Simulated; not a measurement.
# Al4As4Ca2, a composed functional: a self-consistent calculation at fixed positions

Program: an electronic-structure code (development build), plane waves with its own PAW datasets. The cell is a known structure type with other elements put in, at an estimated volume. It was generated, and needn't be a real material.

## Input

Lengths are in Å, energies in eV and positions fractional. Keys for the starting density, mixing and convergence are left out.

```yaml
crystal:
  lattice:
    - [3.839268, 0.0, 0.0]
    - [-1.919634, 3.324907, 0.0]
    - [0.0, 0.0, 16.405877]
  atoms:
    - { symbol: Al, position: [0.33333, 0.66667, 0.17198] }
    - { symbol: Al, position: [0.66667, 0.33333, 0.67198] }
    - { symbol: Al, position: [0.33333, 0.66667, 0.32802] }
    - { symbol: Al, position: [0.66667, 0.33333, 0.82802] }
    - { symbol: As, position: [0.33333, 0.66667, 0.60362] }
    - { symbol: As, position: [0.66667, 0.33333, 0.10362] }
    - { symbol: As, position: [0.33333, 0.66667, 0.89638] }
    - { symbol: As, position: [0.66667, 0.33333, 0.39638] }
    - { symbol: Ca, position: [0.0, 0.0, 0.0] }
    - { symbol: Ca, position: [0.0, 0.0, 0.5] }
kpoints:
  mp_grid: { grid: [5, 5, 2], shift: [0.0, 0.0, 0.0] }
magnetization:
  spin_polarized: false
scf:
  occupations: { method: fermi_dirac }
  lower_state_search: "off"
hamiltonian:
  pseudopotentials: { kind: paw }
  xc: { exchange: r2scan, correlation: pbe }
basis:
  ecutwfc: 500
```

## Result

- Free energy: -25269.5283 eV per cell, -2526.9528 eV per atom (its zero depends on the PAW datasets)
- Energy extrapolated to zero smearing: -25269.5276 eV per cell
- Valence electrons: 92
- k-points at the start of the run: 10
- Spin: not polarised

Electrons near each atom are the smooth valence density's integral over a sphere (radii in Å: Al 1.40, As 1.40, Ca 1.40). The spheres may overlap, only waves up to 11 Å⁻¹ are summed, and the values aren't ionic charges.

| Atom | Electrons |
|---|---|
| Al 1 | 2.15 |
| Al 2 | 2.15 |
| Al 3 | 2.15 |
| Al 4 | 2.15 |
| As 5 | 14.48 |
| As 6 | 14.48 |
| As 7 | 14.48 |
| As 8 | 14.48 |
| Ca 9 | 8.62 |
| Ca 10 | 8.62 |

Long-wave Fourier components of the smooth valence density, as the integral over the cell of the density times exp(-iG·r), in electrons:

| h k l | d, Å | Re | Im |
|---|---|---|---|
| 0 0 2 | 8.203 | 27.7 | 0.00 |
| 0 0 4 | 4.101 | -28.8 | 0.00 |
| 1 0 0 | 3.325 | -11.2 | 0.00 |
| 1 -1 0 | 3.325 | -11.2 | 0.00 |
| 0 1 0 | 3.325 | -11.2 | 0.00 |
| 1 0 1 | 3.259 | 20.4 | 0.00 |
| 1 0 -1 | 3.259 | -20.4 | 0.00 |
| 1 -1 1 | 3.259 | -20.4 | 0.00 |
| 1 -1 -1 | 3.259 | 20.4 | 0.00 |
| 0 1 1 | 3.259 | -20.4 | 0.00 |
| 0 1 -1 | 3.259 | 20.4 | 0.00 |
| 0 1 2 | 3.081 | 6.70 | 0.00 |
| 0 1 -2 | 3.081 | 6.70 | 0.00 |
| 1 0 2 | 3.081 | 6.70 | 0.00 |

This state isn't known to be the ground state.
